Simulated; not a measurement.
# Cd6Zr2, r2SCAN: a self-consistent calculation at fixed positions

Program: an electronic-structure code (development build), plane waves with its own PAW datasets. The cell is a slab in vacuum. It was generated, and needn't be a real material.

## Input

Lengths are in Å, energies in eV and positions fractional. Keys for the starting density, mixing and convergence are left out.

```yaml
crystal:
  lattice:
    - [6.01971, 0.0, 0.0]
    - [-0.024647, 4.344651, 0.0]
    - [0.0, 0.0, 18.482634]
  atoms:
    - { symbol: Cd, position: [0.349309, 0.001648, 0.040489] }
    - { symbol: Cd, position: [0.901998, 0.01339, 0.205106] }
    - { symbol: Cd, position: [0.616189, 0.44813, 0.136984] }
    - { symbol: Cd, position: [0.152402, 0.413272, 0.266627] }
    - { symbol: Cd, position: [0.101813, 0.469776, 0.104278] }
    - { symbol: Cd, position: [0.665428, 0.521713, 0.27867] }
    - { symbol: Zr, position: [0.852549, 0.928584, 0.032992] }
    - { symbol: Zr, position: [0.408579, 0.996255, 0.205427] }
kpoints:
  mp_grid: { grid: [3, 4, 1], shift: [0.5, 0.5, 0.0] }
magnetization:
  spin_polarized: false
scf:
  occupations: { method: gaussian, width: 0.1402 }
  lower_state_search: "off"
hamiltonian:
  pseudopotentials: { kind: paw }
  xc: r2scan
basis:
  ecutwfc: 500
```

## Result

- Free energy: -57994.0670 eV per cell, -7249.2584 eV per atom (its zero depends on the PAW datasets)
- Energy extrapolated to zero smearing: -57994.0257 eV per cell
- Valence electrons: 144
- k-points at the start of the run: 6
- Spin: not polarised

Electrons near each atom are the smooth valence density's integral over a sphere (radii in Å: Cd 1.40, Zr 1.40). The spheres may overlap, only waves up to 11 Å⁻¹ are summed, and the values aren't ionic charges.

| Atom | Electrons |
|---|---|
| Cd 1 | 18.80 |
| Cd 2 | 18.96 |
| Cd 3 | 19.02 |
| Cd 4 | 18.91 |
| Cd 5 | 18.90 |
| Cd 6 | 18.83 |
| Zr 7 | 9.82 |
| Zr 8 | 10.07 |

Long-wave Fourier components of the smooth valence density, as the integral over the cell of the density times exp(-iG·r), in electrons:

| h k l | d, Å | Re | Im |
|---|---|---|---|
| 0 0 1 | 18.483 | 62.3 | -104 |
| 0 0 2 | 9.241 | -33.1 | -56.4 |
| 0 0 3 | 6.161 | -7.30 | 6.49 |
| 1 0 0 | 6.020 | 3.91 | 0.10 |
| 1 0 1 | 5.724 | 6.48 | -11.8 |
| 1 0 -1 | 5.724 | -5.46 | -2.40 |
| 1 0 2 | 5.044 | -7.18 | -16.9 |
| 1 0 -2 | 5.044 | -3.46 | -11.9 |
| 0 0 4 | 4.621 | 22.7 | -18.9 |
| 0 1 0 | 4.345 | -13.3 | -12.4 |
| 1 0 3 | 4.306 | -14.7 | -6.46 |
| 1 0 -3 | 4.306 | 7.11 | -14.4 |
| 0 1 1 | 4.229 | -1.32 | 19.3 |
| 0 1 -1 | 4.229 | 23.4 | -24.2 |

This state isn't known to be the ground state.
